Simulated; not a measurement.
# Pd2Eu2Tl4, PBE: a self-consistent calculation at fixed positions

Program: an electronic-structure code (development build), plane waves with its own PAW datasets. The cell is strained, with displaced atoms. It was generated, and needn't be a real material.

## Input

Lengths are in Å, energies in eV and positions fractional. Keys for the starting density, mixing and convergence are left out.

```yaml
crystal:
  lattice:
    - [4.391462, -0.004918, -0.02972]
    - [2.201664, -5.256162, 0.011945]
    - [0.054017, 0.040388, -7.823832]
  atoms:
    - { symbol: Pd, position: [0.295833, 0.40128, 0.750686], spin: 1, spin_axis: [0.99998, -0.00112, -0.00677] }
    - { symbol: Pd, position: [0.810479, 0.547729, 0.235764], spin: 1, spin_axis: [0.99998, -0.00112, -0.00677] }
    - { symbol: Eu, position: [0.538572, 0.844419, 0.749044], spin: 7, spin_axis: [0.99998, -0.00112, -0.00677] }
    - { symbol: Eu, position: [0.464029, 0.072453, 0.240535], spin: 7, spin_axis: [0.99998, -0.00112, -0.00677] }
    - { symbol: Tl, position: [0.16873, 0.713931, 0.436283] }
    - { symbol: Tl, position: [0.92771, 0.265257, 0.930604] }
    - { symbol: Tl, position: [0.88845, 0.265281, 0.538006] }
    - { symbol: Tl, position: [0.1927, 0.669132, 0.056204] }
kpoints:
  mp_grid: { grid: [5, 4, 3], shift: [0.5, 0.5, 0.0] }
magnetization:
  noncollinear: true
  spin_orbit: false
scf:
  occupations: { method: cold, width: 0.0289 }
hamiltonian:
  pseudopotentials: { kind: paw }
  xc: pbe
basis:
  ecutwfc: 420
```

## Result

- Free energy: -77256.7999 eV per cell, -9657.1000 eV per atom (its zero depends on the PAW datasets)
- Energy extrapolated to zero smearing: -77256.7998 eV per cell
- Valence electrons: 122
- k-points at the start of the run: 30
- Spin: spinor wavefunctions
- Total spin moment of the cell: about (14.2, 0.0, -0.1) μB

Electrons near each atom are the smooth valence density's integral over a sphere (radii in Å: Pd 1.40, Eu 1.40, Tl 1.40). The spheres may overlap, only waves up to 11 Å⁻¹ are summed, and the values aren't ionic charges. The spin moments are the program's own, under a smooth weight round each atom that overlaps its neighbours', so an atom can show some of a neighbour's spin and they needn't add up to the total.

| Atom | Electrons | Spin moment (x, y, z), μB |
|---|---|---|
| Pd 1 | 17.48 | 0.01, 0.00, 0.00 |
| Pd 2 | 17.54 | 0.01, 0.00, 0.00 |
| Eu 3 | 14.85 | 6.40, -0.01, -0.04 |
| Eu 4 | 14.87 | 6.41, -0.01, -0.04 |
| Tl 5 | 11.47 | 0.02, 0.00, 0.00 |
| Tl 6 | 11.53 | 0.01, 0.00, 0.00 |
| Tl 7 | 11.44 | 0.01, 0.00, 0.00 |
| Tl 8 | 11.55 | 0.01, 0.00, 0.00 |

Long-wave Fourier components of the smooth valence density, as its integral over the cell times exp(-iG·r), in electrons:

| h k l | d, Å | Re | Im |
|---|---|---|---|
| 0 0 1 | 7.823 | 1.83 | -0.80 |
| 0 1 0 | 5.253 | -16.9 | -0.57 |
| 0 1 -1 | 4.382 | -12.4 | 0.28 |
| 0 1 1 | 4.341 | 6.45 | -0.59 |
| 1 1 0 | 4.055 | -13.4 | -5.95 |
| 1 0 0 | 4.048 | 0.28 | -6.80 |
| 0 0 2 | 3.912 | -24.8 | -0.59 |
| 1 0 1 | 3.620 | 11.0 | -8.27 |
| 1 1 1 | 3.613 | -7.48 | 4.42 |
| 1 1 -1 | 3.587 | -0.32 | -4.97 |
| 1 0 -1 | 3.571 | -12.1 | 4.98 |
| 0 1 -2 | 3.153 | 0.16 | -3.52 |
| 0 1 2 | 3.122 | 3.24 | 0.00 |
| 1 0 2 | 2.837 | 30.7 | 0.69 |

This state isn't known to be the ground state.
